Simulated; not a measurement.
# Cr2F8Sr2, a composed functional: a self-consistent calculation at fixed positions

Program: an electronic-structure code (development build), plane waves with its own PAW datasets. The cell is strained, with displaced atoms. It was generated, and needn't be a real material.

## Input

Lengths are in Å, energies in eV and positions fractional. Keys for the starting density, mixing and convergence are left out.

```yaml
crystal:
  lattice:
    - [0.019236, 5.623303, -0.008691]
    - [5.622789, 0.019236, 0.042494]
    - [2.780114, 2.829634, -5.372407]
  atoms:
    - { symbol: Cr, position: [0.0054, 0.004001, 0.005696] }
    - { symbol: Cr, position: [0.501329, 0.499967, 0.004853] }
    - { symbol: F, position: [0.440004, 0.43941, 0.750939] }
    - { symbol: F, position: [0.56125, 0.195163, 0.251395] }
    - { symbol: F, position: [0.810401, 0.791195, 0.752925] }
    - { symbol: F, position: [0.199509, 0.552329, 0.24793] }
    - { symbol: F, position: [0.944984, 0.301058, 0.751745] }
    - { symbol: F, position: [0.062104, 0.059412, 0.252706] }
    - { symbol: F, position: [0.294912, 0.937803, 0.754991] }
    - { symbol: F, position: [0.693368, 0.698238, 0.243684] }
    - { symbol: Sr, position: [0.75545, 0.246173, 0.49163] }
    - { symbol: Sr, position: [0.249376, 0.759863, 0.498563] }
kpoints:
  mp_grid: { grid: [4, 4, 4], shift: [0.0, 0.5, 0.5] }
magnetization:
  spin_polarized: false
scf:
  occupations: { method: fermi_dirac }
  lower_state_search: "off"
hamiltonian:
  pseudopotentials: { kind: paw }
  xc: { exchange: r2scan, correlation: pbesol }
basis:
  ecutwfc: 500
```

## Result

- Free energy: -20399.2078 eV per cell, -1699.9340 eV per atom (its zero depends on the PAW datasets)
- Energy extrapolated to zero smearing: -20399.2053 eV per cell
- Valence electrons: 104
- k-points at the start of the run: 32
- Spin: not polarised

Electrons near each atom are the smooth valence density's integral over a sphere (radii in Å: Cr 1.40, F 0.96, Sr 1.40). The spheres may overlap, only waves up to 11 Å⁻¹ are summed, and the values aren't ionic charges.

| Atom | Electrons |
|---|---|
| Cr 1 | 13.48 |
| Cr 2 | 13.51 |
| F 3 | 6.77 |
| F 4 | 6.79 |
| F 5 | 6.79 |
| F 6 | 6.80 |
| F 7 | 6.77 |
| F 8 | 6.80 |
| F 9 | 6.79 |
| F 10 | 6.78 |
| Sr 11 | 8.06 |
| Sr 12 | 8.08 |

Long-wave Fourier components of the smooth valence density, as its integral over the cell times exp(-iG·r), in electrons:

| h k l | d, Å | Re | Im |
|---|---|---|---|
| 0 0 1 | 5.389 | 9.76 | -1.20 |
| 0 1 0 | 5.016 | 0.19 | -0.36 |
| 1 0 1 | 4.992 | 0.21 | 0.70 |
| 1 0 0 | 4.979 | 0.67 | -0.81 |
| 0 1 1 | 4.954 | -1.44 | -0.34 |
| 1 1 1 | 3.990 | 17.6 | -1.24 |
| 1 -1 0 | 3.962 | 18.5 | -0.56 |
| 1 1 0 | 3.220 | 29.9 | -1.19 |
| 1 -1 1 | 3.212 | 30.7 | -0.34 |
| 1 1 2 | 3.193 | 29.2 | -1.07 |
| 1 -1 -1 | 3.173 | 28.3 | 0.08 |
| 0 1 -1 | 3.048 | 0.04 | 0.61 |
| 1 0 2 | 3.032 | -0.18 | 0.30 |
| 1 0 -1 | 3.023 | -0.71 | -0.88 |

This state isn't known to be the ground state.
